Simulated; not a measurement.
# Eu2Ge2Se8Cd2, a composed functional: a self-consistent calculation at fixed positions

Program: an electronic-structure code (development build), plane waves with its own PAW datasets. The cell is strained, with displaced atoms. It was generated, and needn't be a real material.

## Input

Lengths are in Å, energies in eV and positions fractional. Keys for the starting density, mixing and convergence are left out.

```yaml
crystal:
  lattice:
    - [-10.603497, -0.112976, -0.158814]
    - [-0.006544, -5.150725, 3.503611]
    - [0.105119, 5.031585, 3.313896]
  atoms:
    - { symbol: Eu, position: [0.508919, 0.640068, 0.654405] }
    - { symbol: Eu, position: [0.01, 0.679527, 0.645102] }
    - { symbol: Ge, position: [0.254466, 0.89363, 0.369727] }
    - { symbol: Ge, position: [0.749384, 0.401217, 0.97847] }
    - { symbol: Se, position: [0.240557, 0.344913, 0.493713] }
    - { symbol: Se, position: [0.740381, 0.435281, 0.320752] }
    - { symbol: Se, position: [0.422645, 0.737581, 0.194976] }
    - { symbol: Se, position: [0.583981, 0.166601, 0.681611] }
    - { symbol: Se, position: [0.06217, 0.671502, 0.147051] }
    - { symbol: Se, position: [0.939762, 0.197678, 0.765773] }
    - { symbol: Se, position: [0.74951, 0.760871, 0.934398] }
    - { symbol: Se, position: [0.253133, 0.963377, 0.770054] }
    - { symbol: Cd, position: [0.238103, 0.355315, 0.026247] }
    - { symbol: Cd, position: [0.726487, 0.048329, 0.36248] }
kpoints:
  mp_grid: { grid: [2, 3, 3], shift: [0.0, 0.0, 0.5] }
magnetization:
  spin_polarized: false
scf:
  occupations: { method: fermi_dirac }
  lower_state_search: "off"
hamiltonian:
  pseudopotentials: { kind: paw }
  xc: { exchange: { b88: 0.58, pbe: 0.42 }, correlation: lda }
basis:
  ecutwfc: 420
```

## Result

- Free energy: -87130.9441 eV per cell, -6223.6389 eV per atom (its zero depends on the PAW datasets)
- Energy extrapolated to zero smearing: -87130.5435 eV per cell
- Valence electrons: 230
- k-points at the start of the run: 10
- Spin: not polarised

Electrons near each atom are the smooth valence density's integral over a sphere (radii in Å: Eu 1.40, Ge 1.40, Se 1.40, Cd 1.40). The spheres may overlap, only waves up to 11 Å⁻¹ are summed, and the values aren't ionic charges.

| Atom | Electrons |
|---|---|
| Eu 1 | 14.73 |
| Eu 2 | 14.72 |
| Ge 3 | 13.31 |
| Ge 4 | 13.55 |
| Se 5 | 15.05 |
| Se 6 | 15.56 |
| Se 7 | 15.29 |
| Se 8 | 15.21 |
| Se 9 | 15.12 |
| Se 10 | 15.03 |
| Se 11 | 15.20 |
| Se 12 | 15.34 |
| Cd 13 | 18.82 |
| Cd 14 | 18.92 |

Long-wave Fourier components of the smooth valence density, as the integral over the cell of the density times exp(-iG·r), in electrons:

| h k l | d, Å | Re | Im |
|---|---|---|---|
| 1 0 0 | 10.598 | -0.51 | 0.06 |
| 0 1 0 | 5.759 | -11.6 | 5.65 |
| 0 0 1 | 5.567 | -3.37 | 7.75 |
| 2 0 0 | 5.299 | -51.5 | -14.0 |
| 0 1 -1 | 5.088 | -34.3 | -4.64 |
| 1 -1 0 | 5.087 | -18.9 | 0.10 |
| 1 1 0 | 5.033 | 3.94 | -3.72 |
| 1 0 -1 | 5.005 | 13.6 | -1.75 |
| 1 0 1 | 4.856 | 9.76 | 8.38 |
| 1 1 -1 | 4.627 | -22.8 | -5.18 |
| 1 -1 1 | 4.547 | 21.8 | 17.1 |
| 2 -1 0 | 3.924 | -3.13 | -33.9 |
| 2 0 -1 | 3.911 | -12.7 | -26.8 |
| 2 1 0 | 3.875 | -17.0 | 38.8 |

This state isn't known to be the ground state. Spin polarisation was switched off, and a magnetic state may lie much lower.
